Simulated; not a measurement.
# Ag2S4Ba, a composed functional: a self-consistent calculation at fixed positions

Program: an electronic-structure code (development build), plane waves with its own PAW datasets. The cell is a crystal's, with a point defect. It was generated, and needn't be a real material.

## Input

Lengths are in Å, energies in eV and positions fractional. Keys for the starting density, mixing and convergence are left out.

```yaml
crystal:
  lattice:
    - [-3.484456, 3.335125, 3.87122]
    - [3.455221, -3.379128, 3.883797]
    - [3.389609, 3.284281, -3.908696]
  atoms:
    - { symbol: Ag, position: [0.699402, 0.258973, 0.542482] }
    - { symbol: Ag, position: [0.287169, 0.822059, 0.50661] }
    - { symbol: S, position: [0.544748, 0.62248, 0.419688] }
    - { symbol: S, position: [0.528522, 0.860843, 0.019926] }
    - { symbol: S, position: [0.162357, 0.148192, 0.67525] }
    - { symbol: S, position: [0.801155, 0.456876, 0.968723] }
    - { symbol: Ba, position: [0.004761, 0.046843, 0.061782] }
kpoints:
  mp_grid: { grid: [4, 4, 4], shift: [0.0, 0.0, 0.0] }
magnetization:
  spin_polarized: false
scf:
  occupations: { method: fermi_dirac }
  lower_state_search: "off"
hamiltonian:
  pseudopotentials: { kind: paw }
  xc: { exchange: b88, correlation: pbe }
basis:
  ecutwfc: 420
```

## Result

- Free energy: -24813.6753 eV per cell, -3544.8108 eV per atom (its zero depends on the PAW datasets)
- Energy extrapolated to zero smearing: -24813.5788 eV per cell
- Valence electrons: 72
- k-points at the start of the run: 36
- Spin: not polarised

Electrons near each atom are the smooth valence density's integral over a sphere (radii in Å: Ag 1.40, S 1.32, Ba 1.40). The spheres may overlap, only waves up to 11 Å⁻¹ are summed, and the values aren't ionic charges.

| Atom | Electrons |
|---|---|
| Ag 1 | 18.13 |
| Ag 2 | 18.12 |
| S 3 | 5.15 |
| S 4 | 5.08 |
| S 5 | 5.14 |
| S 6 | 5.31 |
| Ba 7 | 7.42 |

Long-wave Fourier components of the smooth valence density, as its integral over the cell times exp(-iG·r), in electrons:

| h k l | d, Å | Re | Im |
|---|---|---|---|
| 1 0 -1 | 5.150 | 14.6 | 5.32 |
| 0 1 0 | 5.111 | 10.4 | -1.71 |
| 0 1 -1 | 5.062 | -8.59 | -0.03 |
| 1 0 0 | 5.005 | -7.31 | 1.93 |
| 1 -1 0 | 4.825 | -20.6 | -5.76 |
| 0 0 1 | 4.691 | -22.4 | 4.60 |
| 1 1 -1 | 3.877 | -25.2 | 1.96 |
| 1 -1 -1 | 3.421 | 18.6 | 12.0 |
| 1 -1 1 | 3.309 | 25.4 | 3.62 |
| 0 2 -1 | 3.027 | 25.1 | -0.85 |
| 2 0 -1 | 3.018 | 20.5 | 11.6 |
| 1 1 -2 | 3.008 | 20.8 | -2.79 |
| 1 1 0 | 2.969 | 23.1 | -14.4 |
| 2 -1 -1 | 2.860 | -5.13 | -8.19 |

This state isn't known to be the ground state.
